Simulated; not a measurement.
# Na2S4Sb2, PBE: a self-consistent calculation at fixed positions

Program: an electronic-structure code (development build), plane waves with its own PAW datasets. The cell is disordered. It was generated, and needn't be a real material.

## Input

Lengths are in Å, energies in eV and positions fractional. Keys for the starting density, mixing and convergence are left out.

```yaml
crystal:
  lattice:
    - [6.09126, -0.240071, 0.769297]
    - [-0.3432, 5.895614, -0.439494]
    - [-1.264628, -0.221695, 5.457614]
  atoms:
    - { symbol: Na, position: [0.061454, 0.052928, 0.143258] }
    - { symbol: Na, position: [0.410903, 0.189863, 0.667109] }
    - { symbol: S, position: [0.496947, 0.851056, 0.177736] }
    - { symbol: S, position: [0.854447, 0.032661, 0.60567] }
    - { symbol: Sb, position: [0.112922, 0.538567, 0.92834] }
    - { symbol: Sb, position: [0.782386, 0.524117, 0.328007] }
    - { symbol: S, position: [0.696584, 0.691436, 0.820531] }
    - { symbol: S, position: [0.331164, 0.677817, 0.537526] }
kpoints:
  mp_grid: { grid: [3, 3, 3], shift: [0.5, 0.5, 0.0] }
magnetization:
  spin_polarized: false
scf:
  occupations: { method: fermi_dirac }
  lower_state_search: "off"
hamiltonian:
  pseudopotentials: { kind: paw }
  xc: pbe
basis:
  ecutwfc: 420
```

## Result

- Free energy: -19549.6246 eV per cell, -2443.7031 eV per atom (its zero depends on the PAW datasets)
- Energy extrapolated to zero smearing: -19549.5526 eV per cell
- Valence electrons: 72
- k-points at the start of the run: 14
- Spin: not polarised

Electrons near each atom are the smooth valence density's integral over a sphere (radii in Å: Na 1.40, S 1.32, Sb 1.40). The spheres may overlap, only waves up to 11 Å⁻¹ are summed, and the values aren't ionic charges.

| Atom | Electrons |
|---|---|
| Na 1 | 8.22 |
| Na 2 | 8.18 |
| S 3 | 5.08 |
| S 4 | 5.06 |
| Sb 5 | 12.89 |
| Sb 6 | 12.79 |
| S 7 | 5.08 |
| S 8 | 5.09 |

Long-wave Fourier components of the smooth valence density, as the integral over the cell of the density times exp(-iG·r), in electrons:

| h k l | d, Å | Re | Im |
|---|---|---|---|
| 1 0 0 | 6.072 | 7.10 | 1.02 |
| 0 1 0 | 5.853 | -10.4 | 6.61 |
| 0 0 1 | 5.544 | 2.01 | -0.80 |
| 1 -1 0 | 4.483 | -0.91 | -3.69 |
| 1 0 -1 | 4.343 | 2.25 | -3.36 |
| 0 1 -1 | 4.267 | -6.27 | 3.21 |
| 1 1 0 | 3.988 | -8.53 | -4.89 |
| 1 0 1 | 3.884 | 20.4 | -14.4 |
| 0 1 1 | 3.820 | 1.31 | 3.98 |
| 1 1 -1 | 3.493 | 16.0 | 9.69 |
| 1 -1 1 | 3.490 | -7.70 | 5.38 |
| 1 -1 -1 | 3.483 | 2.15 | 10.6 |
| 2 0 0 | 3.036 | -0.56 | -0.73 |
| 1 1 1 | 3.031 | -21.8 | -3.80 |

This state isn't known to be the ground state.
